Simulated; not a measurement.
# Ag2Cl2, Hartree-Fock: a self-consistent calculation at fixed positions

Program: an electronic-structure code (development build), plane waves with its own PAW datasets. The cell is strained, with displaced atoms. It was generated, and needn't be a real material.

## Input

Lengths are in Å, energies in eV and positions fractional. Keys for the starting density, mixing and convergence are left out.

```yaml
crystal:
  lattice:
    - [-2.721724, -0.011629, 2.688425]
    - [2.695995, 0.020342, 2.662695]
    - [0.031971, 5.444715, 0.008712]
  atoms:
    - { symbol: Ag, position: [0.055893, 0.039028, 0.99786] }
    - { symbol: Ag, position: [0.512167, 0.491962, 0.528969] }
    - { symbol: Cl, position: [0.024897, 0.029694, 0.512351] }
    - { symbol: Cl, position: [0.479934, 0.429557, 0.979847] }
kpoints:
  mp_grid: { grid: [3, 3, 2], shift: [0, 0, 0] }
magnetization:
  spin_polarized: false
scf:
  occupations: { method: fermi_dirac, width: 0.0313 }
hamiltonian:
  pseudopotentials: { kind: paw }
  xc: hf
basis:
  ecutwfc: 420
```

## Result

The hybrid ran on the mesh above. Its free energy and density were then corrected to a 5×5×4 mesh, by adding the change that a PBE run showed between the two meshes.

- Free energy: -17198.8693 eV per cell, -4299.7173 eV per atom (its zero depends on the PAW datasets)
- Valence electrons: 52
- k-points at the start of the run: 10
- Spin: not polarised

Electrons near each atom are the smooth valence density's integral over a sphere (radii in Å: Ag 1.40, Cl 1.28). The spheres may overlap, only waves up to 11 Å⁻¹ are summed, and the values aren't ionic charges.

| Atom | Electrons |
|---|---|
| Ag 1 | 18.17 |
| Ag 2 | 18.01 |
| Cl 3 | 6.37 |
| Cl 4 | 6.50 |

Long-wave Fourier components of the smooth valence density, as its integral over the cell times exp(-iG·r), in electrons:

| h k l | d, Å | Re | Im |
|---|---|---|---|
| 0 0 1 | 5.444 | 0.23 | 4.39 |
| 1 0 0 | 3.825 | -0.88 | -5.25 |
| 0 1 0 | 3.789 | -0.05 | -7.13 |
| 1 0 -1 | 3.139 | 17.8 | -3.01 |
| 0 1 1 | 3.125 | 19.0 | -5.79 |
| 1 0 1 | 3.121 | 17.7 | -7.77 |
| 0 1 -1 | 3.095 | 18.1 | -1.09 |
| 0 0 2 | 2.722 | 28.9 | -3.63 |
| 1 -1 0 | 2.709 | 29.4 | -3.59 |
| 1 1 0 | 2.675 | 26.7 | -6.31 |
| 1 -1 -1 | 2.437 | -0.30 | -3.18 |
| 1 -1 1 | 2.414 | 0.40 | 1.93 |
| 1 1 1 | 2.404 | -1.87 | -1.19 |
| 1 1 -1 | 2.398 | -1.91 | -6.13 |

This state isn't known to be the ground state.
